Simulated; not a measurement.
# Br6P4IK, PBEsol with spin-orbit coupling: a self-consistent calculation at fixed positions

Program: an electronic-structure code (development build), plane waves with its own PAW datasets. The cell is a crystal's, with a point defect. It was generated, and needn't be a real material.

## Input

Lengths are in Å, energies in eV and positions fractional. Keys for the starting density, mixing and convergence are left out.

```yaml
crystal:
  lattice:
    - [3.113791, 5.375136, -0.056706]
    - [-3.169324, 5.407198, 0.015461]
    - [-0.125298, -0.041345, 11.170087]
  atoms:
    - { symbol: Br, position: [0.014236, 0.987393, 0.02285] }
    - { symbol: P, position: [0.342317, 0.374066, 0.207323] }
    - { symbol: P, position: [0.710264, 0.662393, 0.20794] }
    - { symbol: P, position: [0.304216, 0.393581, 0.787224] }
    - { symbol: P, position: [0.65159, 0.67638, 0.773476] }
    - { symbol: Br, position: [0.539812, 0.485338, 0.305493] }
    - { symbol: I, position: [0.475859, 0.993538, 0.332249] }
    - { symbol: Br, position: [0.0052, 0.509661, 0.311422] }
    - { symbol: Br, position: [0.953836, 0.529853, 0.670837] }
    - { symbol: Br, position: [0.455145, 0.047184, 0.673963] }
    - { symbol: Br, position: [0.576404, 0.42352, 0.666077] }
    - { symbol: K, position: [0.005297, 0.997471, 0.541221] }
kpoints:
  mp_grid: { grid: [4, 4, 2], shift: [0.5, 0.5, 0.5] }
magnetization:
  noncollinear: true
  spin_orbit: true
scf:
  occupations: { method: cold, width: 0.034 }
hamiltonian:
  pseudopotentials: { kind: paw_fr }
  xc: pbesol
basis:
  ecutwfc: 420
```

## Result

- Free energy: -28319.7653 eV per cell, -2359.9804 eV per atom (its zero depends on the PAW datasets)
- Energy extrapolated to zero smearing: -28319.7648 eV per cell
- Valence electrons: 88
- k-points at the start of the run: 16
- Spin: spinor wavefunctions, with every site's spin moment under 0.01 μB

Electrons near each atom are the smooth valence density's integral over a sphere (radii in Å: Br 1.40, P 1.39, I 1.40, K 1.40). The spheres may overlap, only waves up to 11 Å⁻¹ are summed, and the values aren't ionic charges.

| Atom | Electrons |
|---|---|
| Br 1 | 5.93 |
| P 2 | 5.05 |
| P 3 | 5.28 |
| P 4 | 4.63 |
| P 5 | 5.03 |
| Br 6 | 6.64 |
| I 7 | 15.30 |
| Br 8 | 6.68 |
| Br 9 | 6.55 |
| Br 10 | 6.33 |
| Br 11 | 6.42 |
| K 12 | 7.82 |

Long-wave Fourier components of the smooth valence density, as its integral over the cell times exp(-iG·r), in electrons:

| h k l | d, Å | Re | Im |
|---|---|---|---|
| 0 0 1 | 11.168 | -19.2 | -7.74 |
| 0 0 2 | 5.584 | -24.9 | -0.25 |
| 0 1 0 | 5.452 | 2.84 | -0.55 |
| 1 0 0 | 5.403 | -12.1 | 0.70 |
| 1 1 0 | 5.391 | -12.5 | -2.48 |
| 0 1 1 | 4.931 | -1.93 | -4.11 |
| 1 0 -1 | 4.909 | 7.97 | -9.37 |
| 1 1 -1 | 4.870 | 7.72 | -6.25 |
| 0 1 -1 | 4.869 | -6.55 | 7.12 |
| 1 1 1 | 4.840 | 4.78 | 10.7 |
| 1 0 1 | 4.820 | 3.99 | 7.31 |
| 0 1 2 | 3.932 | 14.7 | 4.85 |
| 1 0 -2 | 3.929 | 18.4 | 9.78 |
| 1 1 -2 | 3.893 | 20.0 | 11.9 |

This state isn't known to be the ground state.
